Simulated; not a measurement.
# NClSr2Ru, PBE: a self-consistent calculation at fixed positions

Program: an electronic-structure code (development build), plane waves with its own PAW datasets. The cell is a crystal's, with a point defect. It was generated, and needn't be a real material.

## Input

Lengths are in Å, energies in eV and positions fractional. Keys for the starting density, mixing and convergence are left out.

```yaml
crystal:
  lattice:
    - [2.020543, 3.512726, 0.016972]
    - [-2.020112, 3.512477, 0.019463]
    - [-0.004605, -2.304051, 7.23753]
  atoms:
    - { symbol: "N", position: [0.502503, 0.529323, 0.491248] }
    - { symbol: Cl, position: [0.004707, 0.015506, 0.995118] }
    - { symbol: Sr, position: [0.175044, 0.239679, 0.692695] }
    - { symbol: Sr, position: [0.778561, 0.742097, 0.325712] }
    - { symbol: Ru, position: [0.350162, 0.270663, 0.059817] }
kpoints:
  mp_grid: { grid: [5, 5, 3], shift: [0.0, 0.0, 0.0] }
magnetization:
  spin_polarized: false
scf:
  occupations: { method: fermi_dirac }
  lower_state_search: "off"
hamiltonian:
  pseudopotentials: { kind: paw }
  xc: pbe
basis:
  ecutwfc: 420
```

## Result

- Free energy: -14429.9756 eV per cell, -2885.9951 eV per atom (its zero depends on the PAW datasets)
- Energy extrapolated to zero smearing: -14429.8880 eV per cell
- Valence electrons: 48
- k-points at the start of the run: 38
- Spin: not polarised

Electrons near each atom are the smooth valence density's integral over a sphere (radii in Å: N 1.02, Cl 1.28, Sr 1.40, Ru 1.40). The spheres may overlap, only waves up to 11 Å⁻¹ are summed, and the values aren't ionic charges.

| Atom | Electrons |
|---|---|
| N 1 | 4.61 |
| Cl 2 | 6.66 |
| Sr 3 | 8.19 |
| Sr 4 | 8.23 |
| Ru 5 | 15.56 |

Long-wave Fourier components of the smooth valence density, as its integral over the cell times exp(-iG·r), in electrons:

| h k l | d, Å | Re | Im |
|---|---|---|---|
| 0 0 1 | 7.249 | 8.02 | -5.08 |
| 0 0 2 | 3.625 | 9.06 | -5.99 |
| 1 1 -1 | 3.462 | -9.21 | 4.67 |
| 0 1 0 | 3.461 | -1.11 | -10.5 |
| 1 0 0 | 3.460 | -2.87 | -8.46 |
| 1 1 0 | 3.353 | -10.0 | 4.10 |
| 1 0 -1 | 3.330 | -5.13 | -12.9 |
| 0 1 -1 | 3.328 | 0.68 | -12.8 |
| 0 1 1 | 2.953 | 10.6 | -9.16 |
| 1 0 1 | 2.950 | 5.53 | -4.49 |
| 1 1 -2 | 2.937 | 4.62 | 0.79 |
| 1 1 1 | 2.747 | 1.56 | 9.17 |
| 1 0 -2 | 2.723 | 4.78 | -7.62 |
| 0 1 -2 | 2.720 | 11.0 | -5.69 |

This state isn't known to be the ground state.
